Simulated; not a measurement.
# Ga7P7, PBE: a self-consistent calculation at fixed positions

Program: an electronic-structure code (development build), plane waves with its own PAW datasets. The cell is a slab in vacuum. It was generated, and needn't be a real material.

## Input

Lengths are in Å, energies in eV and positions fractional. Keys for the starting density, mixing and convergence are left out.

```yaml
crystal:
  lattice:
    - [3.830605, 0.0, 0.0]
    - [-2.035383, 3.127031, 0.0]
    - [0.0, 0.0, 36.4603961]
  atoms:
    - { symbol: Ga, position: [0.124277, 0.850912, 0.23312967] }
    - { symbol: Ga, position: [0.445585, 0.472255, 0.31813058] }
    - { symbol: Ga, position: [0.753114, 0.091463, 0.40447085] }
    - { symbol: Ga, position: [0.068547, 0.6902, 0.49045172] }
    - { symbol: Ga, position: [0.388324, 0.31173, 0.57754077] }
    - { symbol: Ga, position: [0.698877, 0.926911, 0.66191739] }
    - { symbol: Ga, position: [0.061082, 0.56551, 0.7484823] }
    - { symbol: P, position: [0.466812, 0.512148, 0.25375467] }
    - { symbol: P, position: [0.756291, 0.129389, 0.33881548] }
    - { symbol: P, position: [0.12619, 0.768155, 0.42433585] }
    - { symbol: P, position: [0.403879, 0.355022, 0.5132491] }
    - { symbol: P, position: [0.749036, 0.997715, 0.59654748] }
    - { symbol: P, position: [0.051691, 0.607467, 0.68317417] }
    - { symbol: P, position: [0.397845, 0.239812, 0.76687033] }
kpoints:
  mp_grid: { grid: [6, 6, 1], shift: [0.0, 0.5, 0.0] }
magnetization:
  spin_polarized: false
scf:
  occupations: { method: methfessel_paxton, width: 0.0155 }
  lower_state_search: "off"
hamiltonian:
  pseudopotentials: { kind: paw }
  xc: pbe
efield:
  axis: 3
  dipole_correction: true
  amplitude: -0.258
basis:
  ecutwfc: 420
```

## Result

- Free energy: -31772.6616 eV per cell, -2269.4758 eV per atom (its zero depends on the PAW datasets)
- Energy extrapolated to zero smearing: -31772.6616 eV per cell
- Valence electrons: 126
- k-points at the start of the run: 18
- Spin: not polarised

Electrons near each atom are the smooth valence density's integral over a sphere (radii in Å: Ga 1.40, P 1.39). The spheres may overlap, only waves up to 11 Å⁻¹ are summed, and the values aren't ionic charges.

| Atom | Electrons |
|---|---|
| Ga 1 | 12.34 |
| Ga 2 | 12.51 |
| Ga 3 | 12.55 |
| Ga 4 | 12.42 |
| Ga 5 | 12.59 |
| Ga 6 | 12.49 |
| Ga 7 | 12.54 |
| P 8 | 4.84 |
| P 9 | 4.83 |
| P 10 | 4.89 |
| P 11 | 4.80 |
| P 12 | 4.87 |
| P 13 | 4.78 |
| P 14 | 4.68 |

Long-wave Fourier components of the smooth valence density, as its integral over the cell times exp(-iG·r), in electrons:

| h k l | d, Å | Re | Im |
|---|---|---|---|
| 0 0 1 | 36.460 | -63.7 | -1.42 |
| 0 0 2 | 18.230 | -20.6 | -1.20 |
| 0 0 3 | 12.153 | 14.1 | 1.42 |
| 0 0 4 | 9.115 | 17.5 | 1.44 |
| 0 0 5 | 7.292 | 0.45 | -0.01 |
| 0 0 6 | 6.077 | -14.4 | -1.87 |
| 0 0 7 | 5.209 | -8.12 | -2.14 |
| 0 0 8 | 4.558 | 9.07 | 1.86 |
| 0 0 9 | 4.051 | 15.5 | 5.91 |
| 0 0 10 | 3.646 | 1.32 | 0.18 |
| 1 -1 0 | 3.322 | -3.21 | -2.14 |
| 0 0 11 | 3.315 | -50.0 | -23.5 |
| 1 -1 1 | 3.308 | -7.17 | -12.2 |
| 1 -1 -1 | 3.308 | 6.69 | 5.85 |

This state isn't known to be the ground state.
